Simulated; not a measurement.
# O2Ru2STe, a composed functional: a self-consistent calculation at fixed positions

Program: an electronic-structure code (development build), plane waves with its own PAW datasets. The cell is a crystal's, with a point defect. It was generated, and needn't be a real material.

## Input

Lengths are in Å, energies in eV and positions fractional. Keys for the starting density, mixing and convergence are left out.

```yaml
crystal:
  lattice:
    - [4.077946, -0.077573, -0.08168]
    - [-2.106154, 3.455031, 0.123235]
    - [-0.139979, 0.16305, 7.0533]
  atoms:
    - { symbol: O, position: [0.655008, 0.336142, 0.645261] }
    - { symbol: O, position: [0.36598, 0.692924, 0.358711] }
    - { symbol: Ru, position: [0.674275, 0.359774, 0.288577], spin: 2.0 }
    - { symbol: Ru, position: [0.29639, 0.682129, 0.713454], spin: 2.0 }
    - { symbol: S, position: [0.005183, 0.991778, 0.988104] }
    - { symbol: Te, position: [0.108793, 0.058943, 0.51309] }
kpoints:
  mp_grid: { grid: [5, 5, 3], shift: [0, 0, 0] }
magnetization:
  spin_polarized: true
scf:
  occupations: { method: gaussian, width: 0.0498 }
hamiltonian:
  pseudopotentials: { kind: paw }
  xc: { preset: r2scan0, exx: 0.15 }
basis:
  ecutwfc: 500
```

## Result

- Free energy: -20808.0499 eV per cell, -3468.0083 eV per atom (its zero depends on the PAW datasets)
- Energy extrapolated to zero smearing: -20808.0497 eV per cell
- Valence electrons: 66
- k-points at the start of the run: 38
- Spin: collinear
- Total spin moment of the cell: about 0.0 μB

Electrons near each atom are the smooth valence density's integral over a sphere (radii in Å: O 0.95, Ru 1.40, S 1.32, Te 1.40). The spheres may overlap, only waves up to 11 Å⁻¹ are summed, and the values aren't ionic charges. The spin moments are the program's own, from other spheres that don't overlap.

| Atom | Electrons | Spin moment, μB |
|---|---|---|
| O 1 | 5.67 | 0.06 |
| O 2 | 5.59 | -0.05 |
| Ru 3 | 14.67 | -2.34 |
| Ru 4 | 14.84 | 2.16 |
| S 5 | 5.07 | 0.16 |
| Te 6 | 14.34 | 0.00 |

Long-wave Fourier components of the smooth valence density, as its integral over the cell times exp(-iG·r), in electrons:

| h k l | d, Å | Re | Im |
|---|---|---|---|
| 0 0 1 | 7.043 | -22.6 | 1.68 |
| 1 -1 0 | 3.556 | -3.47 | -6.51 |
| 0 0 2 | 3.522 | -7.75 | -0.88 |
| 1 0 0 | 3.442 | -2.64 | -7.04 |
| 0 1 0 | 3.412 | -2.51 | -1.67 |
| 1 -1 -1 | 3.251 | 7.66 | 6.00 |
| 0 1 1 | 3.127 | -10.7 | 5.53 |
| 1 -1 1 | 3.103 | -9.56 | 0.96 |
| 1 0 -1 | 3.103 | -12.0 | 2.96 |
| 1 0 1 | 3.081 | 13.0 | 8.61 |
| 0 1 -1 | 3.016 | 7.85 | 0.61 |
| 1 -1 -2 | 2.578 | 19.8 | -0.60 |
| 0 1 2 | 2.509 | 16.2 | -4.89 |
| 1 0 -2 | 2.473 | 15.6 | -2.61 |

This state isn't known to be the ground state.
